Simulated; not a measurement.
# In2Y4N2, PBE: a self-consistent calculation at fixed positions

Program: an electronic-structure code (development build), plane waves with its own PAW datasets. The cell is a known structure type with other elements put in, then strained and with its atoms displaced. It was generated, and needn't be a real material.

## Input

Lengths are in Å, energies in eV and positions fractional. Keys for the starting density, mixing and convergence are left out.

```yaml
crystal:
  lattice:
    - [3.624482, -0.012228, 0.017091]
    - [1.847216, -10.500734, -0.012438]
    - [-0.024045, -0.010321, -5.142835]
  atoms:
    - { symbol: In, position: [0.043147, 0.922179, 0.750322] }
    - { symbol: In, position: [0.961663, 0.081384, 0.252392] }
    - { symbol: "Y", position: [0.220842, 0.565139, 0.750577] }
    - { symbol: "Y", position: [0.805782, 0.432718, 0.247197] }
    - { symbol: "N", position: [0.800519, 0.398747, 0.753459] }
    - { symbol: "N", position: [0.219721, 0.602895, 0.249952] }
    - { symbol: "Y", position: [0.373192, 0.240041, 0.758643] }
    - { symbol: "Y", position: [0.628234, 0.759517, 0.244555] }
kpoints:
  mp_grid: { grid: [5, 2, 4], shift: [0.5, 0.0, 0.5] }
magnetization:
  spin_polarized: false
scf:
  occupations: { method: fermi_dirac }
  lower_state_search: "off"
hamiltonian:
  pseudopotentials: { kind: paw }
  xc: pbe
basis:
  ecutwfc: 420
```

## Result

- Free energy: -27365.7766 eV per cell, -3420.7221 eV per atom (its zero depends on the PAW datasets)
- Energy extrapolated to zero smearing: -27365.6887 eV per cell
- Valence electrons: 80
- k-points at the start of the run: 20
- Spin: not polarised

Electrons near each atom are the smooth valence density's integral over a sphere (radii in Å: In 1.40, Y 1.40, N 1.02). The spheres may overlap, only waves up to 11 Å⁻¹ are summed, and the values aren't ionic charges.

| Atom | Electrons |
|---|---|
| In 1 | 11.38 |
| In 2 | 11.38 |
| Y 3 | 8.89 |
| Y 4 | 8.88 |
| N 5 | 4.71 |
| N 6 | 4.70 |
| Y 7 | 8.81 |
| Y 8 | 8.81 |

Long-wave Fourier components of the smooth valence density, as its integral over the cell times exp(-iG·r), in electrons:

| h k l | d, Å | Re | Im |
|---|---|---|---|
| 0 1 0 | 10.494 | -3.58 | -0.33 |
| 0 2 0 | 5.247 | 8.84 | -0.18 |
| 0 0 1 | 5.143 | 0.87 | -0.01 |
| 0 1 1 | 4.625 | 4.22 | -0.10 |
| 0 1 -1 | 4.611 | -4.82 | -0.23 |
| 0 2 1 | 3.680 | -12.1 | 0.81 |
| 0 2 -1 | 3.665 | 11.0 | -0.29 |
| 1 1 0 | 3.575 | 12.2 | -0.76 |
| 1 0 0 | 3.567 | 13.4 | -0.62 |
| 0 3 0 | 3.498 | -2.28 | -0.17 |
| 1 2 0 | 3.227 | 6.33 | 0.43 |
| 1 -1 0 | 3.209 | 6.48 | 0.89 |
| 1 1 -1 | 2.948 | 13.6 | -0.50 |
| 1 0 -1 | 2.945 | -14.6 | 0.52 |

This state isn't known to be the ground state.
